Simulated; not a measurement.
# OsNiO6Sr2, a composed functional: a self-consistent calculation at fixed positions

Program: an electronic-structure code (development build), plane waves with its own PAW datasets. The cell is a known structure type with other elements put in, at an estimated volume. It was generated, and needn't be a real material.

## Input

Lengths are in Å, energies in eV and positions fractional. Keys for the starting density, mixing and convergence are left out.

```yaml
crystal:
  lattice:
    - [0.0, 5.489418, 0.0]
    - [5.489418, 0.0, 0.0]
    - [2.744709, 2.744709, -3.919125]
  atoms:
    - { symbol: Os, position: [0.5, 0.5, 0.0] }
    - { symbol: Ni, position: [0.0, 0.0, 0.0] }
    - { symbol: O, position: [0.2277, 0.2861, 0.0] }
    - { symbol: O, position: [0.2861, 0.7723, 0.0] }
    - { symbol: O, position: [0.7723, 0.7139, 0.0] }
    - { symbol: O, position: [0.7139, 0.2277, 0.0] }
    - { symbol: O, position: [0.2571, 0.2571, 0.4858] }
    - { symbol: O, position: [0.7429, 0.7429, 0.5142] }
    - { symbol: Sr, position: [0.75, 0.25, 0.5] }
    - { symbol: Sr, position: [0.25, 0.75, 0.5] }
kpoints:
  mp_grid: { grid: [4, 4, 5], shift: [0.0, 0.0, 0.0] }
magnetization:
  spin_polarized: false
scf:
  occupations: { method: fermi_dirac }
  lower_state_search: "off"
hamiltonian:
  pseudopotentials: { kind: paw }
  xc:
    exchange: { pbe: { weight: 1.0, kappa: 1.296, mu: 0.2688 } }
    correlation: lyp
basis:
  ecutwfc: 420
```

## Result

- Free energy: -27926.5903 eV per cell, -2792.6590 eV per atom (its zero depends on the PAW datasets)
- Energy extrapolated to zero smearing: -27926.4177 eV per cell
- Valence electrons: 90
- k-points at the start of the run: 42
- Spin: not polarised

Electrons near each atom are the smooth valence density's integral over a sphere (radii in Å: Os 1.40, Ni 1.38, O 0.95, Sr 1.40). The spheres may overlap, only waves up to 11 Å⁻¹ are summed, and the values aren't ionic charges.

| Atom | Electrons |
|---|---|
| Os 1 | 16.05 |
| Ni 2 | 18.00 |
| O 3 | 5.79 |
| O 4 | 5.79 |
| O 5 | 5.79 |
| O 6 | 5.79 |
| O 7 | 5.78 |
| O 8 | 5.78 |
| Sr 9 | 8.07 |
| Sr 10 | 8.07 |

Long-wave Fourier components of the smooth valence density, as its integral over the cell times exp(-iG·r), in electrons:

| h k l | d, Å | Re | Im |
|---|---|---|---|
| 0 1 0 | 4.496 | 2.28 | 0.00 |
| 0 1 1 | 4.496 | 2.28 | 0.00 |
| 1 0 0 | 4.496 | 2.28 | 0.00 |
| 1 0 1 | 4.496 | 2.28 | 0.00 |
| 0 0 1 | 3.919 | 24.1 | 0.00 |
| 1 1 1 | 3.882 | 23.3 | 0.00 |
| 1 -1 0 | 3.882 | 23.3 | 0.00 |
| 1 1 0 | 2.758 | 20.3 | 0.00 |
| 1 1 2 | 2.758 | 20.3 | 0.00 |
| 1 -1 1 | 2.758 | 20.3 | 0.00 |
| 1 -1 -1 | 2.758 | 20.3 | 0.00 |
| 0 2 1 | 2.745 | 22.0 | 0.00 |
| 2 0 1 | 2.745 | 22.0 | 0.00 |
| 0 1 2 | 2.359 | 5.54 | 0.00 |

This state isn't known to be the ground state.
